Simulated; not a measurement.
# K3Ag3As2, PBE0: a self-consistent calculation at fixed positions

Program: an electronic-structure code (development build), plane waves with its own PAW datasets. The cell is strained, with displaced atoms. It was generated, and needn't be a real material.

## Input

Lengths are in Å, energies in eV and positions fractional. Keys for the starting density, mixing and convergence are left out.

```yaml
crystal:
  lattice:
    - [3.07058, 5.19732, -0.015151]
    - [-2.78939, 5.034974, 0.037249]
    - [-2.945376, 1.639364, 7.014408]
  atoms:
    - { symbol: K, position: [0.481642, 0.019988, 0.48307] }
    - { symbol: Ag, position: [0.505802, 0.489267, 0.994188] }
    - { symbol: Ag, position: [0.96318, 0.501445, 0.013995] }
    - { symbol: Ag, position: [0.564278, 0.951091, 0.997669] }
    - { symbol: K, position: [0.076385, 0.835679, 0.2562] }
    - { symbol: K, position: [0.89938, 0.118518, 0.729144] }
    - { symbol: As, position: [0.685335, 0.546581, 0.255413] }
    - { symbol: As, position: [0.219216, 0.53741, 0.712306] }
kpoints:
  mp_grid: { grid: [2, 2, 2], shift: [0, 0, 0] }
magnetization:
  spin_polarized: false
scf:
  occupations: { method: methfessel_paxton, width: 0.103 }
hamiltonian:
  pseudopotentials: { kind: paw }
  xc: pbe0
basis:
  ecutwfc: 420
```

## Result

The hybrid ran on the mesh above. Its free energy and density were then corrected to a 4×4×3 mesh, by adding the change that a PBE run showed between the two meshes.

- Free energy: -37111.9276 eV per cell, -4638.9910 eV per atom (its zero depends on the PAW datasets)
- Valence electrons: 114
- k-points at the start of the run: 8
- Spin: not polarised

Electrons near each atom are the smooth valence density's integral over a sphere (radii in Å: K 1.40, Ag 1.40, As 1.40). The spheres may overlap, only waves up to 11 Å⁻¹ are summed, and the values aren't ionic charges.

| Atom | Electrons |
|---|---|
| K 1 | 7.82 |
| Ag 2 | 18.18 |
| Ag 3 | 18.21 |
| Ag 4 | 18.45 |
| K 5 | 7.89 |
| K 6 | 7.89 |
| As 7 | 14.45 |
| As 8 | 14.00 |

Long-wave Fourier components of the smooth valence density, as its integral over the cell times exp(-iG·r), in electrons:

| h k l | d, Å | Re | Im |
|---|---|---|---|
| 0 0 1 | 6.984 | 39.6 | -1.84 |
| 1 0 0 | 5.035 | -13.0 | 9.97 |
| 1 1 0 | 4.959 | -7.80 | 1.52 |
| 0 1 1 | 4.848 | -9.73 | 6.28 |
| 1 0 -1 | 4.686 | -26.6 | 8.02 |
| 1 1 1 | 4.602 | -30.7 | -1.66 |
| 0 1 0 | 4.454 | -25.6 | 10.7 |
| 1 0 1 | 3.667 | 6.31 | 16.8 |
| 1 1 -1 | 3.648 | 9.73 | -5.76 |
| 0 1 2 | 3.635 | 4.14 | 2.46 |
| 0 0 2 | 3.492 | 14.9 | -5.20 |
| 1 0 -2 | 3.285 | -20.8 | 13.8 |
| 1 1 2 | 3.248 | -24.7 | -1.69 |
| 0 1 -1 | 3.174 | -25.4 | 1.98 |

This state isn't known to be the ground state.
